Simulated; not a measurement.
# Sb2Te2Se, r2SCAN: a self-consistent calculation at fixed positions

Program: an electronic-structure code (development build), plane waves with its own PAW datasets. The cell is strained, with displaced atoms. It was generated, and needn't be a real material.

## Input

Lengths are in Å, energies in eV and positions fractional. Keys for the starting density, mixing and convergence are left out.

```yaml
crystal:
  lattice:
    - [2.088423, 3.629643, 0.017636]
    - [-2.118571, 3.647049, -0.001866]
    - [0.056516, -2.403869, 10.06201]
  atoms:
    - { symbol: Sb, position: [0.35766, 0.439184, 0.200927] }
    - { symbol: Sb, position: [0.618585, 0.611293, 0.81013] }
    - { symbol: Te, position: [0.897893, 0.720437, 0.364544] }
    - { symbol: Te, position: [0.149254, 0.308231, 0.650099] }
    - { symbol: Se, position: [0.04069, 0.973709, 0.986369] }
kpoints:
  mp_grid: { grid: [5, 5, 2], shift: [0.5, 0.5, 0.0] }
magnetization:
  spin_polarized: false
scf:
  occupations: { method: fermi_dirac, width: 0.0246 }
  lower_state_search: "off"
hamiltonian:
  pseudopotentials: { kind: paw }
  xc: r2scan
basis:
  ecutwfc: 500
```

## Result

- Free energy: -32465.4598 eV per cell, -6493.0920 eV per atom (its zero depends on the PAW datasets)
- Energy extrapolated to zero smearing: -32465.4590 eV per cell
- Valence electrons: 78
- k-points at the start of the run: 26
- Spin: not polarised

Electrons near each atom are the smooth valence density's integral over a sphere (radii in Å: Sb 1.40, Te 1.40, Se 1.40). The spheres may overlap, only waves up to 11 Å⁻¹ are summed, and the values aren't ionic charges.

| Atom | Electrons |
|---|---|
| Sb 1 | 13.02 |
| Sb 2 | 12.96 |
| Te 3 | 14.19 |
| Te 4 | 14.15 |
| Se 5 | 14.91 |

Long-wave Fourier components of the smooth valence density, as the integral over the cell of the density times exp(-iG·r), in electrons:

| h k l | d, Å | Re | Im |
|---|---|---|---|
| 0 0 1 | 10.067 | 6.00 | 1.85 |
| 0 0 2 | 5.033 | -10.5 | 4.14 |
| 0 1 0 | 3.626 | -11.0 | 5.22 |
| 1 1 -1 | 3.610 | -1.65 | -1.93 |
| 1 0 0 | 3.607 | 13.0 | -6.33 |
| 0 1 -1 | 3.557 | 3.44 | 1.03 |
| 1 1 0 | 3.541 | -2.08 | 2.99 |
| 1 0 -1 | 3.520 | -0.87 | -0.80 |
| 0 0 3 | 3.356 | 13.3 | 2.15 |
| 1 0 1 | 3.284 | -3.67 | -3.06 |
| 0 1 1 | 3.282 | 15.2 | 3.14 |
| 1 1 -2 | 3.272 | 9.68 | -4.74 |
| 0 1 -2 | 3.135 | 48.7 | -1.64 |
| 1 1 1 | 3.123 | 46.3 | -7.23 |

This state isn't known to be the ground state.
